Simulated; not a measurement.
# CeB6, PBE: a self-consistent calculation at fixed positions

Program: an electronic-structure code (development build), plane waves with its own PAW datasets. The cell matches entry 2102953 of the Crystallography Open Database, at 1.021 times its volume per atom.

## Input

Lengths are in Å, energies in eV and positions fractional. Keys for the starting density, mixing and convergence are left out.

```yaml
crystal:
  lattice:
    - [4.17503606, 0.0, 0.0]
    - [0.0, 4.17503606, 0.0]
    - [0.0, 0.0, 4.17503606]
  atoms:
    - { symbol: Ce, position: [0.5, 0.5, 0.5] }
    - { symbol: B, position: [0.0, 0.0, 0.3009] }
    - { symbol: B, position: [0.0, 0.0, 0.6991] }
    - { symbol: B, position: [0.3009, 0.0, 0.0] }
    - { symbol: B, position: [0.6991, 0.0, 0.0] }
    - { symbol: B, position: [0.0, 0.3009, 0.0] }
    - { symbol: B, position: [0.0, 0.6991, 0.0] }
kpoints:
  mp_grid: { grid: [4, 4, 4], shift: [0.5, 0.5, 0.5] }
magnetization:
  spin_polarized: true
scf:
  occupations: { method: fermi_dirac, width: 0.0644 }
hamiltonian:
  pseudopotentials: { kind: paw }
  xc: pbe
basis:
  ecutwfc: 420
```

## Result

- Free energy: -7514.6815 eV per cell, -1073.5259 eV per atom (its zero depends on the PAW datasets)
- Energy extrapolated to zero smearing: -7514.6434 eV per cell
- Valence electrons: 30
- k-points at the start of the run: 4
- Spin: collinear
- Total spin moment of the cell: about 1.2 μB

Electrons near each atom are the smooth valence density's integral over a sphere (radii in Å: Ce 1.40, B 1.15). The spheres may overlap, only waves up to 11 Å⁻¹ are summed, and the values aren't ionic charges. The spin moments are the program's own, from other spheres that don't overlap.

| Atom | Electrons | Spin moment, μB |
|---|---|---|
| Ce 1 | 9.27 | 0.97 |
| B 2 | 3.52 | 0.00 |
| B 3 | 3.52 | 0.00 |
| B 4 | 3.52 | 0.00 |
| B 5 | 3.52 | 0.00 |
| B 6 | 3.52 | 0.00 |
| B 7 | 3.52 | 0.00 |

Long-wave Fourier components of the smooth valence density, as its integral over the cell times exp(-iG·r), in electrons:

| h k l | d, Å | Re | Im |
|---|---|---|---|
| 0 0 1 | 4.175 | -0.13 | 0.00 |
| 0 1 0 | 4.175 | -0.13 | 0.00 |
| 1 0 0 | 4.175 | -0.13 | 0.00 |
| 0 1 1 | 2.952 | 5.44 | 0.00 |
| 0 1 -1 | 2.952 | 5.44 | 0.00 |
| 1 0 1 | 2.952 | 5.44 | 0.00 |
| 1 0 -1 | 2.952 | 5.44 | 0.00 |
| 1 1 0 | 2.952 | 5.44 | 0.00 |
| 1 -1 0 | 2.952 | 5.44 | 0.00 |
| 1 1 1 | 2.410 | -4.78 | 0.00 |
| 1 1 -1 | 2.410 | -4.78 | 0.00 |
| 1 -1 1 | 2.410 | -4.78 | 0.00 |
| 1 -1 -1 | 2.410 | -4.78 | 0.00 |
| 0 0 2 | 2.087 | 3.41 | 0.00 |

This state isn't known to be the ground state. An open f shell has many self-consistent states, and a run often ends in a higher one.
